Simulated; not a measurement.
# Ga8Na2, r2SCAN: a self-consistent calculation at fixed positions

Program: an electronic-structure code (development build), plane waves with its own PAW datasets. The cell is strained, with displaced atoms. It was generated, and needn't be a real material.

## Input

Lengths are in Å, energies in eV and positions fractional. Keys for the starting density, mixing and convergence are left out.

```yaml
crystal:
  lattice:
    - [-0.02955, 8.531558, -0.001555]
    - [4.221595, -0.014775, -0.002444]
    - [2.106666, 2.126538, -5.679927]
  atoms:
    - { symbol: Ga, position: [0.375316, 0.26755, 0.544173] }
    - { symbol: Ga, position: [0.875702, 0.322418, 0.491121] }
    - { symbol: Ga, position: [0.12225, 0.811233, 0.474652] }
    - { symbol: Ga, position: [0.596199, 0.727548, 0.555184] }
    - { symbol: Na, position: [0.972444, 0.993171, 0.061869] }
    - { symbol: Na, position: [0.510475, 0.993259, 0.978897] }
    - { symbol: Ga, position: [0.218831, 0.37395, 0.251789] }
    - { symbol: Ga, position: [0.691643, 0.483951, 0.269023] }
    - { symbol: Ga, position: [0.296104, 0.653182, 0.762418] }
    - { symbol: Ga, position: [0.794992, 0.561191, 0.838147] }
kpoints:
  mp_grid: { grid: [3, 5, 3], shift: [0.5, 0.5, 0.0] }
magnetization:
  spin_polarized: false
scf:
  occupations: { method: fermi_dirac }
  lower_state_search: "off"
hamiltonian:
  pseudopotentials: { kind: paw }
  xc: r2scan
basis:
  ecutwfc: 500
```

## Result

- Free energy: -33299.6684 eV per cell, -3329.9668 eV per atom (its zero depends on the PAW datasets)
- Energy extrapolated to zero smearing: -33299.6279 eV per cell
- Valence electrons: 122
- k-points at the start of the run: 23
- Spin: not polarised

Electrons near each atom are the smooth valence density's integral over a sphere (radii in Å: Ga 1.40, Na 1.40). The spheres may overlap, only waves up to 11 Å⁻¹ are summed, and the values aren't ionic charges.

| Atom | Electrons |
|---|---|
| Ga 1 | 12.19 |
| Ga 2 | 11.99 |
| Ga 3 | 12.07 |
| Ga 4 | 12.16 |
| Na 5 | 8.24 |
| Na 6 | 8.27 |
| Ga 7 | 12.11 |
| Ga 8 | 12.26 |
| Ga 9 | 12.20 |
| Ga 10 | 11.93 |

Long-wave Fourier components of the smooth valence density, as its integral over the cell times exp(-iG·r), in electrons:

| h k l | d, Å | Re | Im |
|---|---|---|---|
| 1 0 0 | 7.986 | -3.43 | -0.12 |
| 0 0 1 | 5.678 | -24.0 | 0.95 |
| 1 0 1 | 5.664 | 2.32 | -2.92 |
| 1 0 -1 | 4.009 | 0.93 | 15.4 |
| 2 0 1 | 3.994 | -15.5 | 5.33 |
| 2 0 0 | 3.993 | -16.6 | 2.52 |
| 0 1 1 | 3.958 | -6.85 | 4.10 |
| 0 1 0 | 3.955 | -21.8 | 4.88 |
| 1 -1 0 | 3.742 | 4.48 | -6.75 |
| 1 1 1 | 3.723 | -3.86 | 4.78 |
| 1 -1 -1 | 3.393 | 0.89 | 14.3 |
| 1 1 0 | 3.376 | 0.92 | -12.6 |
| 1 0 2 | 3.033 | -3.92 | 11.2 |
| 2 -1 0 | 3.011 | 11.4 | -6.21 |

This state isn't known to be the ground state.
